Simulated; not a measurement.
# ZnWO6Sr2, PBE: a self-consistent calculation at fixed positions

Program: an electronic-structure code (development build), plane waves with its own PAW datasets. The cell is a slab in vacuum. It was generated, and needn't be a real material.

## Input

Lengths are in Å, energies in eV and positions fractional. Keys for the starting density, mixing and convergence are left out.

```yaml
crystal:
  lattice:
    - [5.823907, 0.0, 0.0]
    - [-0.08527, 5.36154, 0.0]
    - [0.0, 0.0, 18.50690922]
  atoms:
    - { symbol: Zn, position: [0.097854, 0.932594, 0.5610129] }
    - { symbol: W, position: [0.609265, 0.408305, 0.55710412] }
    - { symbol: O, position: [0.328463, 0.700128, 0.55751294] }
    - { symbol: O, position: [0.126296, 0.892642, 0.45285948] }
    - { symbol: O, position: [0.876957, 0.124812, 0.55179307] }
    - { symbol: O, position: [0.614176, 0.335551, 0.4389871] }
    - { symbol: O, position: [0.876958, 0.69385, 0.55954909] }
    - { symbol: O, position: [0.329093, 0.13572, 0.55092094] }
    - { symbol: Sr, position: [0.105219, 0.362235, 0.45791557] }
    - { symbol: Sr, position: [0.601932, 0.91295, 0.44299347] }
kpoints:
  mp_grid: { grid: [3, 4, 1], shift: [0.0, 0.0, 0.0] }
magnetization:
  spin_polarized: false
scf:
  occupations: { method: fermi_dirac }
hamiltonian:
  pseudopotentials: { kind: paw }
  xc: pbe
basis:
  ecutwfc: 420
efield:
  axis: 3
  dipole_correction: true
```

## Result

- Free energy: -24193.5384 eV per cell, -2419.3538 eV per atom (its zero depends on the PAW datasets)
- Energy extrapolated to zero smearing: -24193.4773 eV per cell
- Valence electrons: 82
- k-points at the start of the run: 7
- Spin: not polarised

Electrons near each atom are the smooth valence density's integral over a sphere (radii in Å: Zn 1.40, W 1.40, O 0.95, Sr 1.40). The spheres may overlap, only waves up to 11 Å⁻¹ are summed, and the values aren't ionic charges.

| Atom | Electrons |
|---|---|
| Zn 1 | 13.70 |
| W 2 | 11.88 |
| O 3 | 5.53 |
| O 4 | 5.54 |
| O 5 | 5.72 |
| O 6 | 5.55 |
| O 7 | 5.58 |
| O 8 | 5.67 |
| Sr 9 | 8.06 |
| Sr 10 | 8.06 |

Long-wave Fourier components of the smooth valence density, as its integral over the cell times exp(-iG·r), in electrons:

| h k l | d, Å | Re | Im |
|---|---|---|---|
| 0 0 1 | 18.507 | -76.1 | 7.48 |
| 0 0 2 | 9.254 | 59.8 | -13.5 |
| 0 0 3 | 6.169 | -37.0 | 17.1 |
| 1 0 0 | 5.823 | 2.42 | -1.63 |
| 1 0 1 | 5.555 | -1.50 | 3.91 |
| 1 0 -1 | 5.555 | -3.46 | -0.38 |
| 0 1 0 | 5.362 | 7.46 | -2.27 |
| 0 1 1 | 5.150 | -8.61 | 2.61 |
| 0 1 -1 | 5.150 | -5.31 | 1.96 |
| 1 0 2 | 4.928 | 0.87 | -5.88 |
| 1 0 -2 | 4.928 | 4.31 | 1.70 |
| 0 1 2 | 4.639 | 8.50 | -3.06 |
| 0 1 -2 | 4.639 | 2.59 | -1.56 |
| 0 0 4 | 4.627 | 12.4 | -17.7 |

This state isn't known to be the ground state.
